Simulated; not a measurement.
# Au2Co2Ca2, r2SCAN with spin-orbit coupling: a self-consistent calculation at fixed positions

Program: an electronic-structure code (development build), plane waves with its own PAW datasets. The cell is a known structure type with other elements put in, at an estimated volume. It was generated, and needn't be a real material.

## Input

Lengths are in Å, energies in eV and positions fractional. Keys for the starting density, mixing and convergence are left out.

```yaml
crystal:
  lattice:
    - [-2.100712, 3.311866, 3.627059]
    - [4.201423, 0.0, 0.0]
    - [2.100712, 3.311866, -3.627059]
  atoms:
    - { symbol: Au, position: [0.89909, 0.68259, 0.53391] }
    - { symbol: Au, position: [0.46609, 0.68259, 0.10091] }
    - { symbol: Co, position: [0.3206, 0.013, 0.2946], spin: 3, spin_axis: [0.39324, 0.61997, -0.67897] }
    - { symbol: Co, position: [0.7054, 0.013, 0.6794], spin: 3, spin_axis: [0.39324, 0.61997, -0.67897] }
    - { symbol: Ca, position: [0.3058, 0.3058, 0.6942] }
    - { symbol: Ca, position: [0.8876, 0.3876, 0.1124] }
kpoints:
  mp_grid: { grid: [4, 5, 4], shift: [0.5, 0.5, 0.5] }
magnetization:
  noncollinear: true
  spin_orbit: true
scf:
  occupations: { method: fermi_dirac }
hamiltonian:
  pseudopotentials: { kind: paw_fr }
  xc: r2scan
basis:
  ecutwfc: 500
```

## Result

- Free energy: -40179.9022 eV per cell, -6696.6504 eV per atom (its zero depends on the PAW datasets)
- Energy extrapolated to zero smearing: -40179.8470 eV per cell
- Valence electrons: 92
- k-points at the start of the run: 80
- Spin: spinor wavefunctions
- Total spin moment of the cell: about (1.3, 2.1, -2.3) μB

Electrons near each atom are the smooth valence density's integral over a sphere (radii in Å: Au 1.40, Co 1.39, Ca 1.40). The spheres may overlap, only waves up to 11 Å⁻¹ are summed, and the values aren't ionic charges. The spin moments are the program's own, under a smooth weight round each atom that overlaps its neighbours', so an atom can show some of a neighbour's spin and they needn't add up to the total.

| Atom | Electrons | Spin moment (x, y, z), μB |
|---|---|---|
| Au 1 | 18.21 | 0.03, 0.04, -0.05 |
| Au 2 | 18.21 | 0.03, 0.04, -0.05 |
| Co 3 | 16.82 | 0.67, 1.05, -1.16 |
| Co 4 | 16.82 | 0.67, 1.06, -1.16 |
| Ca 5 | 8.66 | -0.03, -0.04, 0.04 |
| Ca 6 | 8.67 | -0.01, -0.02, 0.02 |

Long-wave Fourier components of the smooth valence density, as its integral over the cell times exp(-iG·r), in electrons:

| h k l | d, Å | Re | Im |
|---|---|---|---|
| 1 0 0 | 4.891 | -10.1 | 4.56 |
| 0 0 1 | 4.891 | -10.1 | -4.56 |
| 1 -1 -1 | 3.636 | 9.01 | 12.1 |
| 0 1 0 | 3.636 | 9.01 | 12.1 |
| 1 0 -1 | 3.627 | 5.15 | -14.1 |
| 0 1 1 | 3.548 | -4.09 | 0.00 |
| 1 -1 0 | 3.548 | -4.09 | 0.00 |
| 1 0 1 | 3.312 | -30.8 | 0.00 |
| 1 -1 -2 | 2.536 | -15.1 | -3.38 |
| 2 -1 -1 | 2.536 | -15.1 | -3.38 |
| 1 1 0 | 2.536 | -15.1 | -3.38 |
| 0 1 -1 | 2.536 | -15.1 | -3.38 |
| 2 -1 0 | 2.448 | -14.7 | -21.7 |
| 0 1 2 | 2.448 | -14.7 | 21.7 |

This state isn't known to be the ground state.
